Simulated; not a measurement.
# RuCs, PBE with spin-orbit coupling: a self-consistent calculation at fixed positions

Program: an electronic-structure code (development build), plane waves with its own PAW datasets. The cell is a known structure type with other elements put in, at an estimated volume. It was generated, and needn't be a real material.

## Input

Lengths are in Å, energies in eV and positions fractional. Keys for the starting density, mixing and convergence are left out.

```yaml
crystal:
  lattice:
    - [4.497314, 0.0, 0.0]
    - [0.0, 4.497314, 0.0]
    - [0.0, 0.0, 4.497314]
  atoms:
    - { symbol: Ru, position: [0.5, 0.5, 0.5] }
    - { symbol: Cs, position: [0.0, 0.0, 0.0] }
kpoints:
  mp_grid: { grid: [4, 4, 4], shift: [0.0, 0.0, 0.0] }
magnetization:
  noncollinear: true
  spin_orbit: true
scf:
  occupations: { method: gaussian, width: 0.102 }
hamiltonian:
  pseudopotentials: { kind: paw_fr }
  xc: pbe
basis:
  ecutwfc: 420
```

## Result

- Free energy: -11550.1648 eV per cell, -5775.0824 eV per atom (its zero depends on the PAW datasets)
- Energy extrapolated to zero smearing: -11550.1253 eV per cell
- Valence electrons: 25
- k-points at the start of the run: 10
- Spin: spinor wavefunctions, with every site's spin moment under 0.01 μB

Electrons near each atom are the smooth valence density's integral over a sphere (radii in Å: Ru 1.40, Cs 1.40). The spheres may overlap, only waves up to 11 Å⁻¹ are summed, and the values aren't ionic charges.

| Atom | Electrons |
|---|---|
| Ru 1 | 14.58 |
| Cs 2 | 6.68 |

Long-wave Fourier components of the smooth valence density, as its integral over the cell times exp(-iG·r), in electrons:

| h k l | d, Å | Re | Im |
|---|---|---|---|
| 0 0 1 | 4.497 | -7.36 | 0.00 |
| 0 1 0 | 4.497 | -7.36 | 0.00 |
| 1 0 0 | 4.497 | -7.36 | 0.00 |
| 0 1 1 | 3.180 | 13.5 | 0.00 |
| 0 1 -1 | 3.180 | 13.5 | 0.00 |
| 1 0 1 | 3.180 | 13.5 | 0.00 |
| 1 0 -1 | 3.180 | 13.5 | 0.00 |
| 1 1 0 | 3.180 | 13.5 | 0.00 |
| 1 -1 0 | 3.180 | 13.5 | 0.00 |
| 1 1 1 | 2.596 | -6.23 | 0.00 |
| 1 1 -1 | 2.596 | -6.23 | 0.00 |
| 1 -1 1 | 2.596 | -6.23 | 0.00 |
| 1 -1 -1 | 2.596 | -6.23 | 0.00 |
| 0 0 2 | 2.249 | 8.28 | 0.00 |

A later search on this cell and these settings reached a state 318 meV per atom lower, so the state above isn't the ground state.
